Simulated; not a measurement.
# AgGe, PBE: a self-consistent calculation at fixed positions

Program: an electronic-structure code (development build), plane waves with its own PAW datasets. The system is an isolated atom, molecule or cluster in a periodic box.

## Input

Lengths are in Å, energies in eV and positions fractional. Keys for the starting density, mixing and convergence are left out.

```yaml
crystal:
  lattice:
    - [9.881797, 0.0, 0.0]
    - [0.0, 9.751374, 0.0]
    - [0.0, 0.0, 8.634866]
  atoms:
    - { symbol: Ag, position: [0.002975, 0.93639, 0.120362] }
    - { symbol: Ge, position: [0.133202, 0.814563, 0.325121] }
kpoints:
  mp_grid: { grid: [1, 1, 1], shift: [0.0, 0.0, 0.0] }
magnetization:
  spin_polarized: false
scf:
  occupations: { method: fermi_dirac }
  lower_state_search: "off"
hamiltonian:
  pseudopotentials: { kind: paw }
  xc: pbe
basis:
  ecutwfc: 420
```

## Result

- Free energy: -11881.2071 eV per cell, -5940.6035 eV per atom (its zero depends on the PAW datasets)
- Energy extrapolated to zero smearing: -11881.0946 eV per cell
- Valence electrons: 33
- k-points at the start of the run: 1
- Spin: not polarised

Electrons near each atom are the smooth valence density's integral over a sphere (radii in Å: Ag 1.40, Ge 1.40). The spheres may overlap, only waves up to 11 Å⁻¹ are summed, and the values aren't ionic charges.

| Atom | Electrons |
|---|---|
| Ag 1 | 17.96 |
| Ge 2 | 12.45 |

Long-wave Fourier components of the smooth valence density, as its integral over the cell times exp(-iG·r), in electrons:

| h k l | d, Å | Re | Im |
|---|---|---|---|
| 1 0 0 | 9.882 | 27.1 | -10.3 |
| 0 1 0 | 9.751 | 22.0 | 19.4 |
| 0 0 1 | 8.635 | 7.06 | -24.1 |
| 1 1 0 | 6.941 | 28.3 | 10.6 |
| 1 -1 0 | 6.941 | 10.6 | -18.7 |
| 1 0 1 | 6.502 | 0.15 | -15.4 |
| 1 0 -1 | 6.502 | 17.2 | 23.4 |
| 0 1 1 | 6.465 | 24.2 | -15.7 |
| 0 1 -1 | 6.465 | -5.66 | 15.0 |
| 1 1 1 | 5.410 | 13.6 | -18.1 |
| 1 1 -1 | 5.410 | -1.81 | 23.5 |
| 1 -1 1 | 5.410 | -1.16 | -6.00 |
| 1 -1 -1 | 5.410 | 27.7 | 5.96 |
| 2 0 0 | 4.941 | 14.9 | -12.4 |

This state isn't known to be the ground state.
